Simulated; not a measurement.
# Cu4S4Ge4, r2SCAN +U: a self-consistent calculation at fixed positions

Program: an electronic-structure code (development build), plane waves with its own PAW datasets. The cell is a known structure type with other elements put in, at an estimated volume. It was generated, and needn't be a real material.

## Input

Lengths are in Å, energies in eV and positions fractional. Keys for the starting density, mixing and convergence are left out.

```yaml
crystal:
  lattice:
    - [3.55922333, 0.0, 0.0]
    - [0.0, 7.11844666, 0.0]
    - [0.0, 0.0, 7.87132177]
  atoms:
    - { symbol: Cu, position: [0.0, 0.25, 0.276] }
    - { symbol: Cu, position: [0.0, 0.75, 0.276] }
    - { symbol: Cu, position: [0.5, 0.0, 0.724] }
    - { symbol: Cu, position: [0.5, 0.5, 0.724] }
    - { symbol: S, position: [0.0, 0.25, 0.622] }
    - { symbol: S, position: [0.0, 0.75, 0.622] }
    - { symbol: S, position: [0.5, 0.0, 0.378] }
    - { symbol: S, position: [0.5, 0.5, 0.378] }
    - { symbol: Ge, position: [0.0, 0.0, 0.0] }
    - { symbol: Ge, position: [0.0, 0.5, 0.0] }
    - { symbol: Ge, position: [0.5, 0.25, 0.0] }
    - { symbol: Ge, position: [0.5, 0.75, 0.0] }
kpoints:
  mp_grid: { grid: [5, 3, 3], shift: [0.0, 0.0, 0.0] }
magnetization:
  spin_polarized: true
scf:
  occupations: { method: gaussian, width: 0.0113 }
hamiltonian:
  pseudopotentials: { kind: paw }
  xc: r2scan
  hubbard:
    projectors: all-electron-ortho-atomic
    sites: [{ species: Cu, l: d, u_eff: 5.35 }]
basis:
  ecutwfc: 500
```

## Result

- Free energy: -47352.0236 eV per cell, -3946.0020 eV per atom (its zero depends on the PAW datasets)
- Energy extrapolated to zero smearing: -47352.0233 eV per cell
- Valence electrons: 156
- k-points at the start of the run: 12
- Spin: collinear
- Total spin moment of the cell: about 0.1 μB

Electrons near each atom are the smooth valence density's integral over a sphere (radii in Å: Cu 1.40, S 1.32, Ge 1.40). The spheres may overlap, only waves up to 11 Å⁻¹ are summed, and the values aren't ionic charges. The spin moments are the program's own, from other spheres that don't overlap.

| Atom | Electrons | Spin moment, μB |
|---|---|---|
| Cu 1 | 18.29 | 0.00 |
| Cu 2 | 18.29 | 0.00 |
| Cu 3 | 18.29 | 0.00 |
| Cu 4 | 18.29 | 0.00 |
| S 5 | 5.08 | 0.03 |
| S 6 | 5.08 | 0.03 |
| S 7 | 5.08 | 0.03 |
| S 8 | 5.08 | 0.03 |
| Ge 9 | 12.95 | 0.00 |
| Ge 10 | 12.95 | 0.00 |
| Ge 11 | 12.95 | 0.00 |
| Ge 12 | 12.95 | 0.00 |

Long-wave Fourier components of the smooth valence density, as its integral over the cell times exp(-iG·r), in electrons:

| h k l | d, Å | Re | Im |
|---|---|---|---|
| 0 0 1 | 7.871 | 24.9 | 0.00 |
| 0 0 2 | 3.936 | -16.7 | 0.00 |
| 0 2 1 | 3.243 | 0.00 | 51.4 |
| 0 2 -1 | 3.243 | 0.00 | -51.4 |
| 1 0 1 | 3.243 | 0.00 | -51.4 |
| 1 0 -1 | 3.243 | 0.00 | 51.4 |
| 0 2 2 | 2.640 | 0.00 | -9.57 |
| 0 2 -2 | 2.640 | 0.00 | 9.57 |
| 1 0 2 | 2.640 | 0.00 | 9.55 |
| 1 0 -2 | 2.640 | 0.00 | -9.55 |
| 0 0 3 | 2.624 | 66.6 | 0.00 |
| 1 2 0 | 2.517 | -26.1 | 0.00 |
| 1 -2 0 | 2.517 | -26.1 | 0.00 |
| 1 2 1 | 2.397 | 46.1 | 0.00 |

This state isn't known to be the ground state.
